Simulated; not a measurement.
# La3In3Al3, PBE0: a self-consistent calculation at fixed positions

Program: an electronic-structure code (development build), plane waves with its own PAW datasets. The cell is a known structure type with other elements put in, then strained and with its atoms displaced. It was generated, and needn't be a real material.

## Input

Lengths are in Å, energies in eV and positions fractional. Keys for the starting density, mixing and convergence are left out.

```yaml
crystal:
  lattice:
    - [3.696509, 6.560309, -0.142621]
    - [-3.999231, 6.735086, -0.156926]
    - [0.008837, -0.106838, 4.651651]
  atoms:
    - { symbol: La, position: [0.57111, 0.43777, 0.986482] }
    - { symbol: La, position: [0.440787, 0.005096, 0.999529] }
    - { symbol: La, position: [0.990619, 0.578297, 0.016611] }
    - { symbol: In, position: [0.016976, 0.987121, 0.995414] }
    - { symbol: Al, position: [0.237833, 0.760222, 0.500117] }
    - { symbol: Al, position: [0.754263, 0.032212, 0.517224] }
    - { symbol: Al, position: [0.002376, 0.254084, 0.483724] }
    - { symbol: In, position: [0.320684, 0.349325, 0.502232] }
    - { symbol: In, position: [0.67921, 0.669141, 0.514076] }
kpoints:
  mp_grid: { grid: [2, 2, 2], shift: [0, 0, 0] }
magnetization:
  spin_polarized: false
scf:
  occupations: { method: fermi_dirac, width: 0.0164 }
hamiltonian:
  pseudopotentials: { kind: paw }
  xc: pbe0
basis:
  ecutwfc: 420
```

## Result

The hybrid ran on the mesh above. Its free energy and density were then corrected to a 3×3×4 mesh, by adding the change that a PBE run showed between the two meshes.

- Free energy: -37180.9014 eV per cell, -4131.2113 eV per atom (its zero depends on the PAW datasets)
- Valence electrons: 81
- k-points at the start of the run: 8
- Spin: not polarised

Electrons near each atom are the smooth valence density's integral over a sphere (radii in Å: La 1.40, In 1.40, Al 1.40). The spheres may overlap, only waves up to 11 Å⁻¹ are summed, and the values aren't ionic charges.

| Atom | Electrons |
|---|---|
| La 1 | 8.16 |
| La 2 | 8.15 |
| La 3 | 8.20 |
| In 4 | 11.53 |
| Al 5 | 1.87 |
| Al 6 | 1.86 |
| Al 7 | 1.87 |
| In 8 | 11.65 |
| In 9 | 11.65 |

Long-wave Fourier components of the smooth valence density, as its integral over the cell times exp(-iG·r), in electrons:

| h k l | d, Å | Re | Im |
|---|---|---|---|
| 0 1 0 | 6.789 | -5.74 | 1.71 |
| 1 1 0 | 6.637 | -5.59 | 0.61 |
| 1 0 0 | 6.527 | -3.34 | -0.15 |
| 0 0 1 | 4.648 | 5.80 | 1.23 |
| 1 2 0 | 3.913 | 19.7 | -7.68 |
| 1 1 -1 | 3.891 | 12.1 | -1.45 |
| 0 1 -1 | 3.881 | 13.5 | 0.72 |
| 1 -1 0 | 3.845 | 19.8 | -7.98 |
| 1 0 -1 | 3.823 | 11.9 | 1.09 |
| 0 1 1 | 3.791 | 12.9 | 0.73 |
| 2 1 0 | 3.762 | 20.3 | 4.24 |
| 1 0 1 | 3.750 | 10.1 | -1.50 |
| 1 1 1 | 3.729 | 13.2 | 0.09 |
| 0 2 0 | 3.394 | 11.0 | 1.09 |

This state isn't known to be the ground state.
